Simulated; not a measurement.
# Au2Si8Pb6, a composed functional: a self-consistent calculation at fixed positions

Program: an electronic-structure code (development build), plane waves with its own PAW datasets. The cell is a known structure type with other elements put in, at an estimated volume. It was generated, and needn't be a real material.

## Input

Lengths are in Å, energies in eV and positions fractional. Keys for the starting density, mixing and convergence are left out.

```yaml
crystal:
  lattice:
    - [6.314045, 0.0, 0.0]
    - [0.0, 11.376089, 0.0]
    - [0.0, 0.0, 5.593251]
  atoms:
    - { symbol: Au, position: [0.25, 0.75, 0.30688] }
    - { symbol: Au, position: [0.75, 0.25, 0.69312] }
    - { symbol: Si, position: [0.55304, 0.25, 0.05976] }
    - { symbol: Si, position: [0.94696, 0.25, 0.05976] }
    - { symbol: Si, position: [0.05304, 0.75, 0.94024] }
    - { symbol: Si, position: [0.44696, 0.75, 0.94024] }
    - { symbol: Pb, position: [0.25, 0.25, 0.574] }
    - { symbol: Pb, position: [0.75, 0.75, 0.426] }
    - { symbol: Pb, position: [0.25, 0.01548, 0.16684] }
    - { symbol: Pb, position: [0.25, 0.48452, 0.16684] }
    - { symbol: Pb, position: [0.75, 0.98452, 0.83316] }
    - { symbol: Pb, position: [0.75, 0.51548, 0.83316] }
    - { symbol: Si, position: [0.25, 0.63993, 0.66994] }
    - { symbol: Si, position: [0.25, 0.86007, 0.66994] }
    - { symbol: Si, position: [0.75, 0.36007, 0.33006] }
    - { symbol: Si, position: [0.75, 0.13993, 0.33006] }
kpoints:
  mp_grid: { grid: [3, 2, 3], shift: [0.5, 0.5, 0.5] }
magnetization:
  spin_polarized: false
scf:
  occupations: { method: fermi_dirac }
  lower_state_search: "off"
hamiltonian:
  pseudopotentials: { kind: paw }
  xc: { exchange: r2scan, correlation: pbesol }
basis:
  ecutwfc: 500
```

## Result

- Free energy: -103090.2629 eV per cell, -6443.1414 eV per atom (its zero depends on the PAW datasets)
- Energy extrapolated to zero smearing: -103090.1326 eV per cell
- Valence electrons: 154
- k-points at the start of the run: 4
- Spin: not polarised

Electrons near each atom are the smooth valence density's integral over a sphere (radii in Å: Au 1.40, Si 1.40, Pb 1.40). The spheres may overlap, only waves up to 11 Å⁻¹ are summed, and the values aren't ionic charges.

| Atom | Electrons |
|---|---|
| Au 1 | 18.27 |
| Au 2 | 18.27 |
| Si 3 | 3.61 |
| Si 4 | 3.61 |
| Si 5 | 3.61 |
| Si 6 | 3.61 |
| Pb 7 | 11.87 |
| Pb 8 | 11.87 |
| Pb 9 | 11.86 |
| Pb 10 | 11.86 |
| Pb 11 | 11.86 |
| Pb 12 | 11.86 |
| Si 13 | 3.58 |
| Si 14 | 3.58 |
| Si 15 | 3.58 |
| Si 16 | 3.58 |

Long-wave Fourier components of the smooth valence density, as its integral over the cell times exp(-iG·r), in electrons:

| h k l | d, Å | Re | Im |
|---|---|---|---|
| 0 2 0 | 5.688 | -24.3 | 0.00 |
| 0 0 1 | 5.593 | -4.14 | 0.00 |
| 1 1 0 | 5.521 | 17.7 | 0.00 |
| 1 -1 0 | 5.521 | -17.7 | 0.00 |
| 0 1 1 | 5.019 | 24.9 | 0.00 |
| 0 1 -1 | 5.019 | -24.9 | 0.00 |
| 1 0 1 | 4.187 | -44.1 | 0.00 |
| 1 0 -1 | 4.187 | 44.1 | 0.00 |
| 0 2 1 | 3.988 | 38.8 | 0.00 |
| 0 2 -1 | 3.988 | 38.8 | 0.00 |
| 1 1 1 | 3.929 | 4.60 | 0.00 |
| 1 1 -1 | 3.929 | 4.60 | 0.00 |
| 1 -1 1 | 3.929 | -4.60 | 0.00 |
| 1 -1 -1 | 3.929 | -4.60 | 0.00 |

This state isn't known to be the ground state.
